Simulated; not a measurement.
# Y4Si2O6, a composed functional: a self-consistent calculation at fixed positions

Program: an electronic-structure code (development build), plane waves with its own PAW datasets. The cell is a known structure type with other elements put in, at an estimated volume. It was generated, and needn't be a real material.

## Input

Lengths are in Å, energies in eV and positions fractional. Keys for the starting density, mixing and convergence are left out.

```yaml
crystal:
  lattice:
    - [0.0, 6.266347, 0.0]
    - [5.446527, -3.133174, 0.0]
    - [0.0, 0.0, -5.390868]
  atoms:
    - { symbol: "Y", position: [0.5186, 0.3474, 0.0024] }
    - { symbol: "Y", position: [0.4814, 0.6526, 0.5024] }
    - { symbol: "Y", position: [0.1712, 0.6526, 0.0024] }
    - { symbol: "Y", position: [0.8288, 0.3474, 0.5024] }
    - { symbol: Si, position: [0.1703, 0.0, 0.5088] }
    - { symbol: Si, position: [0.8297, 0.0, 0.0088] }
    - { symbol: O, position: [0.4523, 0.2892, 0.5892] }
    - { symbol: O, position: [0.5477, 0.7108, 0.0892] }
    - { symbol: O, position: [0.1631, 0.7108, 0.5892] }
    - { symbol: O, position: [0.8369, 0.2892, 0.0892] }
    - { symbol: O, position: [0.1143, 0.0, 0.1539] }
    - { symbol: O, position: [0.8857, 0.0, 0.6539] }
kpoints:
  mp_grid: { grid: [4, 4, 4], shift: [0.0, 0.0, 0.5] }
magnetization:
  spin_polarized: false
scf:
  occupations: { method: cold, width: 0.025 }
  lower_state_search: "off"
hamiltonian:
  pseudopotentials: { kind: paw }
  xc: { exchange: r2scan, correlation: pbesol }
basis:
  ecutwfc: 500
```

## Result

- Free energy: -20174.2951 eV per cell, -1681.1913 eV per atom (its zero depends on the PAW datasets)
- Energy extrapolated to zero smearing: -20174.2951 eV per cell
- Valence electrons: 88
- k-points at the start of the run: 14
- Spin: not polarised

Electrons near each atom are the smooth valence density's integral over a sphere (radii in Å: Y 1.40, Si 1.40, O 0.95). The spheres may overlap, only waves up to 11 Å⁻¹ are summed, and the values aren't ionic charges.

| Atom | Electrons |
|---|---|
| Y 1 | 9.06 |
| Y 2 | 9.06 |
| Y 3 | 9.06 |
| Y 4 | 9.06 |
| Si 5 | 4.07 |
| Si 6 | 4.07 |
| O 7 | 5.81 |
| O 8 | 5.81 |
| O 9 | 5.81 |
| O 10 | 5.81 |
| O 11 | 5.70 |
| O 12 | 5.70 |

Long-wave Fourier components of the smooth valence density, as its integral over the cell times exp(-iG·r), in electrons:

| h k l | d, Å | Re | Im |
|---|---|---|---|
| 0 1 0 | 5.447 | -8.68 | 0.00 |
| 1 -1 0 | 5.432 | -2.78 | 0.00 |
| 1 0 0 | 5.432 | -2.78 | 0.00 |
| 1 0 1 | 3.826 | 0.65 | -1.25 |
| 1 0 -1 | 3.826 | -0.65 | -1.25 |
| 1 -1 1 | 3.826 | 0.65 | -1.25 |
| 1 -1 -1 | 3.826 | -0.65 | -1.25 |
| 1 1 0 | 3.142 | 25.9 | 0.00 |
| 1 -2 0 | 3.142 | 25.9 | 0.00 |
| 2 -1 0 | 3.133 | -21.4 | 0.00 |
| 0 2 0 | 2.723 | -11.4 | 0.00 |
| 2 -2 0 | 2.716 | 7.33 | 0.00 |
| 2 0 0 | 2.716 | 7.33 | 0.00 |
| 1 -2 1 | 2.714 | -12.1 | 1.22 |

This state isn't known to be the ground state.
